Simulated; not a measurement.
# N6Mg6B2, PBE: a self-consistent calculation at fixed positions

Program: an electronic-structure code (development build), plane waves with its own PAW datasets. The cell matches entry 1511235 of the Crystallography Open Database, at 1.004 times its volume per atom.

## Input

Lengths are in Å, energies in eV and positions fractional. Keys for the starting density, mixing and convergence are left out.

```yaml
crystal:
  lattice:
    - [1.774567, 3.073628, 0.0]
    - [-1.774557, 3.073628, 0.0]
    - [0.0, 0.0, 16.056069]
  atoms:
    - { symbol: "N", position: [0.3333, 0.3334, 0.25] }
    - { symbol: "N", position: [0.6666, 0.6667, 0.75] }
    - { symbol: "N", position: [0.0, 0.0, 0.0834] }
    - { symbol: "N", position: [0.0, 0.0, 0.5834] }
    - { symbol: "N", position: [0.0, 0.0, 0.4166] }
    - { symbol: "N", position: [0.0, 0.0, 0.9166] }
    - { symbol: Mg, position: [0.3333, 0.3334, 0.1231] }
    - { symbol: Mg, position: [0.6666, 0.6667, 0.6231] }
    - { symbol: Mg, position: [0.3333, 0.3334, 0.3769] }
    - { symbol: Mg, position: [0.6667, 0.6667, 0.8769] }
    - { symbol: Mg, position: [0.0, 0.0, 0.25] }
    - { symbol: Mg, position: [0.0, 0.0, 0.75] }
    - { symbol: B, position: [0.0, 0.0, 0.0] }
    - { symbol: B, position: [0.0, 0.0, 0.5] }
kpoints:
  mp_grid: { grid: [6, 6, 2], shift: [0.0, 0.0, 0.5] }
magnetization:
  spin_polarized: false
scf:
  occupations: { method: fermi_dirac }
  lower_state_search: "off"
hamiltonian:
  pseudopotentials: { kind: paw }
  xc: pbe
basis:
  ecutwfc: 420
```

## Result

- Free energy: -14170.6249 eV per cell, -1012.1875 eV per atom (its zero depends on the PAW datasets)
- Energy extrapolated to zero smearing: -14170.6249 eV per cell
- Valence electrons: 96
- k-points at the start of the run: 36
- Spin: not polarised

Electrons near each atom are the smooth valence density's integral over a sphere (radii in Å: N 1.02, Mg 1.40, B 1.15). The spheres may overlap, only waves up to 11 Å⁻¹ are summed, and the values aren't ionic charges.

| Atom | Electrons |
|---|---|
| N 1 | 4.96 |
| N 2 | 4.96 |
| N 3 | 5.18 |
| N 4 | 5.18 |
| N 5 | 5.18 |
| N 6 | 5.18 |
| Mg 7 | 9.45 |
| Mg 8 | 9.45 |
| Mg 9 | 9.45 |
| Mg 10 | 9.45 |
| Mg 11 | 9.55 |
| Mg 12 | 9.55 |
| B 13 | 4.42 |
| B 14 | 4.42 |

Long-wave Fourier components of the smooth valence density, as its integral over the cell times exp(-iG·r), in electrons:

| h k l | d, Å | Re | Im |
|---|---|---|---|
| 0 0 2 | 8.028 | -12.8 | 0.00 |
| 0 0 4 | 4.014 | -11.9 | 0.00 |
| 1 0 0 | 3.074 | 13.4 | 0.00 |
| 0 1 0 | 3.074 | 13.4 | 0.01 |
| 1 1 0 | 3.074 | 13.4 | 0.00 |
| 1 0 1 | 3.019 | -23.6 | 0.00 |
| 1 0 -1 | 3.019 | 23.6 | 0.01 |
| 0 1 1 | 3.019 | -23.6 | 0.01 |
| 0 1 -1 | 3.019 | 23.6 | -0.01 |
| 1 1 1 | 3.019 | 23.6 | 0.00 |
| 1 1 -1 | 3.019 | -23.6 | 0.00 |
| 1 0 2 | 2.870 | -1.56 | 0.00 |
| 1 0 -2 | 2.870 | -1.55 | 0.00 |
| 0 1 2 | 2.870 | -1.56 | 0.00 |

This state isn't known to be the ground state.
